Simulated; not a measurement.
# Sb2Cd2Zn2Li2Au2Sn2, PBEsol: a self-consistent calculation at fixed positions

Program: an electronic-structure code (development build), plane waves with its own PAW datasets. The cell is a stack of two films. It was generated, and needn't be a real material.

## Input

Lengths are in Å, energies in eV and positions fractional. Keys for the starting density, mixing and convergence are left out.

```yaml
crystal:
  lattice:
    - [7.859909, -0.065117, 0.173281]
    - [-1.354338, -4.261783, -0.043795]
    - [0.173757, 0.023175, 7.706119]
  atoms:
    - { symbol: Sb, position: [0.863768, 0.734794, 0.054623] }
    - { symbol: Sb, position: [0.316781, 0.453898, 0.297934] }
    - { symbol: Cd, position: [0.586003, 0.114119, 0.181171] }
    - { symbol: Cd, position: [0.045435, 0.830981, 0.401898] }
    - { symbol: Zn, position: [0.224157, 0.92491, 0.118127] }
    - { symbol: Zn, position: [0.674533, 0.636308, 0.358458] }
    - { symbol: Li, position: [0.525985, 0.382386, 0.814575] }
    - { symbol: Li, position: [0.190372, 0.204282, 0.586674] }
    - { symbol: Au, position: [0.908299, 0.562822, 0.623223] }
    - { symbol: Au, position: [0.456853, 0.836236, 0.546094] }
    - { symbol: Sn, position: [0.812221, 0.019234, 0.773501] }
    - { symbol: Sn, position: [0.258555, 0.733943, 0.855179] }
kpoints:
  mp_grid: { grid: [3, 4, 3], shift: [0.5, 0.5, 0.5] }
magnetization:
  spin_polarized: false
scf:
  occupations: { method: fermi_dirac }
  lower_state_search: "off"
hamiltonian:
  pseudopotentials: { kind: paw }
  xc: pbesol
basis:
  ecutwfc: 420
```

## Result

- Free energy: -74062.3094 eV per cell, -6171.8591 eV per atom (its zero depends on the PAW datasets)
- Energy extrapolated to zero smearing: -74062.2370 eV per cell
- Valence electrons: 166
- k-points at the start of the run: 18
- Spin: not polarised

Electrons near each atom are the smooth valence density's integral over a sphere (radii in Å: Sb 1.40, Cd 1.40, Zn 1.40, Li 1.40, Au 1.40, Sn 1.40). The spheres may overlap, only waves up to 11 Å⁻¹ are summed, and the values aren't ionic charges.

| Atom | Electrons |
|---|---|
| Sb 1 | 13.17 |
| Sb 2 | 13.25 |
| Cd 3 | 18.76 |
| Cd 4 | 19.35 |
| Zn 5 | 11.70 |
| Zn 6 | 11.35 |
| Li 7 | 2.52 |
| Li 8 | 3.03 |
| Au 9 | 18.27 |
| Au 10 | 17.91 |
| Sn 11 | 12.39 |
| Sn 12 | 12.37 |

Long-wave Fourier components of the smooth valence density, as its integral over the cell times exp(-iG·r), in electrons:

| h k l | d, Å | Re | Im |
|---|---|---|---|
| 0 0 1 | 7.700 | -18.4 | -17.9 |
| 1 0 0 | 7.506 | 2.25 | 2.91 |
| 1 0 1 | 5.487 | -10.3 | 16.6 |
| 1 0 -1 | 5.269 | 4.94 | -14.8 |
| 1 -1 0 | 4.297 | -13.8 | -21.9 |
| 0 1 0 | 4.273 | 12.8 | 47.1 |
| 0 0 2 | 3.850 | -6.63 | -7.85 |
| 1 -1 1 | 3.801 | -21.3 | -16.6 |
| 2 0 0 | 3.753 | -1.39 | 11.2 |
| 0 1 -1 | 3.747 | 16.4 | -8.95 |
| 0 1 1 | 3.726 | 9.19 | -19.0 |
| 1 -1 -1 | 3.705 | 13.7 | 10.3 |
| 1 0 2 | 3.484 | 22.9 | 0.16 |
| 2 0 1 | 3.429 | -58.1 | -4.28 |

This state isn't known to be the ground state.
